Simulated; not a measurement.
# Li2Ta2Ge2O10, r2SCAN: a self-consistent calculation at fixed positions

Program: an electronic-structure code (development build), plane waves with its own PAW datasets. The cell is strained, with displaced atoms. It was generated, and needn't be a real material.

## Input

Lengths are in Å, energies in eV and positions fractional. Keys for the starting density, mixing and convergence are left out.

```yaml
crystal:
  lattice:
    - [3.698351, 3.947363, -0.008896]
    - [3.749018, -3.99465, -0.005471]
    - [3.642877, -0.020303, -6.406291]
  atoms:
    - { symbol: Li, position: [0.267232, 0.68603, 0.268268] }
    - { symbol: Li, position: [0.673429, 0.313337, 0.763263] }
    - { symbol: Ta, position: [0.016401, 0.984371, 0.00959] }
    - { symbol: Ta, position: [0.002406, 0.019747, 0.481176] }
    - { symbol: Ge, position: [0.367397, 0.643046, 0.734579] }
    - { symbol: Ge, position: [0.610835, 0.361657, 0.261757] }
    - { symbol: O, position: [0.072538, 0.951799, 0.245137] }
    - { symbol: O, position: [0.951967, 0.036779, 0.746146] }
    - { symbol: O, position: [0.698094, 0.67665, 0.145828] }
    - { symbol: O, position: [0.280735, 0.294964, 0.351139] }
    - { symbol: O, position: [0.326328, 0.297806, 0.841379] }
    - { symbol: O, position: [0.701577, 0.688188, 0.674326] }
    - { symbol: O, position: [0.236433, 0.769578, 0.943558] }
    - { symbol: O, position: [0.207242, 0.753168, 0.5574] }
    - { symbol: O, position: [0.768765, 0.219774, 0.066029] }
    - { symbol: O, position: [0.778257, 0.262379, 0.411761] }
kpoints:
  mp_grid: { grid: [4, 4, 3], shift: [0.5, 0.5, 0.5] }
magnetization:
  spin_polarized: false
scf:
  occupations: { method: fermi_dirac }
  lower_state_search: "off"
hamiltonian:
  pseudopotentials: { kind: paw }
  xc: r2scan
basis:
  ecutwfc: 500
```

## Result

- Free energy: -34601.1155 eV per cell, -2162.5697 eV per atom (its zero depends on the PAW datasets)
- Energy extrapolated to zero smearing: -34601.1155 eV per cell
- Valence electrons: 120
- k-points at the start of the run: 24
- Spin: not polarised

Electrons near each atom are the smooth valence density's integral over a sphere (radii in Å: Li 1.40, Ta 1.40, Ge 1.40, O 0.95). The spheres may overlap, only waves up to 11 Å⁻¹ are summed, and the values aren't ionic charges.

| Atom | Electrons |
|---|---|
| Li 1 | 3.37 |
| Li 2 | 3.72 |
| Ta 3 | 12.39 |
| Ta 4 | 12.68 |
| Ge 5 | 14.91 |
| Ge 6 | 16.15 |
| O 7 | 6.06 |
| O 8 | 5.85 |
| O 9 | 5.99 |
| O 10 | 6.07 |
| O 11 | 5.88 |
| O 12 | 5.88 |
| O 13 | 5.90 |
| O 14 | 5.86 |
| O 15 | 5.80 |
| O 16 | 5.98 |

Long-wave Fourier components of the smooth valence density, as its integral over the cell times exp(-iG·r), in electrons:

| h k l | d, Å | Re | Im |
|---|---|---|---|
| 0 0 1 | 6.399 | -1.01 | -2.34 |
| 0 1 0 | 5.043 | 6.77 | -0.13 |
| 0 1 1 | 5.012 | -17.5 | 0.88 |
| 1 0 0 | 4.986 | 7.70 | -2.84 |
| 1 0 1 | 4.961 | 14.7 | -1.11 |
| 1 -1 0 | 3.971 | 20.3 | -4.47 |
| 1 1 1 | 3.723 | -1.20 | -1.45 |
| 0 1 -1 | 3.377 | 19.9 | 2.57 |
| 1 -1 1 | 3.375 | -20.2 | -2.47 |
| 1 -1 -1 | 3.373 | 20.9 | -2.53 |
| 1 0 -1 | 3.359 | -14.4 | 3.31 |
| 0 1 2 | 3.350 | 42.3 | 1.43 |
| 1 0 2 | 3.336 | 38.3 | -1.81 |
| 1 1 0 | 3.233 | 50.4 | -0.49 |

This state isn't known to be the ground state.
